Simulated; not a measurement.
# Cs4In6, a composed functional: a self-consistent calculation at fixed positions

Program: an electronic-structure code (development build), plane waves with its own PAW datasets. The cell matches entry 1525490 of the Crystallography Open Database, at 1.030 times its volume per atom.

## Input

Lengths are in Å, energies in eV and positions fractional. Keys for the starting density, mixing and convergence are left out.

```yaml
crystal:
  lattice:
    - [0.0, 6.979488, 0.0]
    - [6.979488, 0.0, 0.0]
    - [3.489744, 3.489744, -8.339024]
  atoms:
    - { symbol: Cs, position: [0.25, 0.75, 0.5] }
    - { symbol: In, position: [0.9941, 0.2891, 0.0118] }
    - { symbol: In, position: [0.7109, 0.0059, 0.9882] }
    - { symbol: In, position: [0.9941, 0.6991, 0.0118] }
    - { symbol: In, position: [0.3009, 0.0059, 0.9882] }
    - { symbol: In, position: [0.1398, 0.1398, 0.7204] }
    - { symbol: In, position: [0.8602, 0.8602, 0.2796] }
    - { symbol: Cs, position: [0.388, 0.388, 0.224] }
    - { symbol: Cs, position: [0.612, 0.612, 0.776] }
    - { symbol: Cs, position: [0.75, 0.25, 0.5] }
kpoints:
  mp_grid: { grid: [3, 3, 2], shift: [0.5, 0.5, 0.5] }
magnetization:
  spin_polarized: false
scf:
  occupations: { method: cold, width: 0.2072 }
  lower_state_search: "off"
hamiltonian:
  pseudopotentials: { kind: paw }
  xc: { exchange: rpw86, correlation: lda }
basis:
  ecutwfc: 420
```

## Result

- Free energy: -57369.1214 eV per cell, -5736.9121 eV per atom (its zero depends on the PAW datasets)
- Energy extrapolated to zero smearing: -57369.1214 eV per cell
- Valence electrons: 114
- k-points at the start of the run: 6
- Spin: not polarised

Electrons near each atom are the smooth valence density's integral over a sphere (radii in Å: Cs 1.40, In 1.40). The spheres may overlap, only waves up to 11 Å⁻¹ are summed, and the values aren't ionic charges.

| Atom | Electrons |
|---|---|
| Cs 1 | 6.68 |
| In 2 | 11.54 |
| In 3 | 11.54 |
| In 4 | 11.54 |
| In 5 | 11.54 |
| In 6 | 11.49 |
| In 7 | 11.49 |
| Cs 8 | 6.68 |
| Cs 9 | 6.68 |
| Cs 10 | 6.68 |

Long-wave Fourier components of the smooth valence density, as the integral over the cell of the density times exp(-iG·r), in electrons:

| h k l | d, Å | Re | Im |
|---|---|---|---|
| 0 0 1 | 8.339 | 30.8 | 0.00 |
| 0 1 0 | 6.438 | 20.7 | -1.10 |
| 0 1 1 | 6.438 | 20.7 | 1.10 |
| 1 0 0 | 6.438 | 20.7 | 1.10 |
| 1 0 1 | 6.438 | 20.7 | -1.10 |
| 1 1 1 | 4.935 | 9.18 | 0.00 |
| 1 -1 0 | 4.935 | 9.17 | 0.00 |
| 0 1 2 | 4.348 | 1.83 | 2.79 |
| 0 1 -1 | 4.348 | 1.83 | -2.79 |
| 1 0 2 | 4.348 | 1.83 | -2.79 |
| 1 0 -1 | 4.348 | 1.83 | 2.79 |
| 1 1 0 | 4.247 | -3.15 | 0.00 |
| 1 1 2 | 4.247 | -3.15 | 0.00 |
| 1 -1 1 | 4.247 | -3.15 | 0.00 |

This state isn't known to be the ground state.
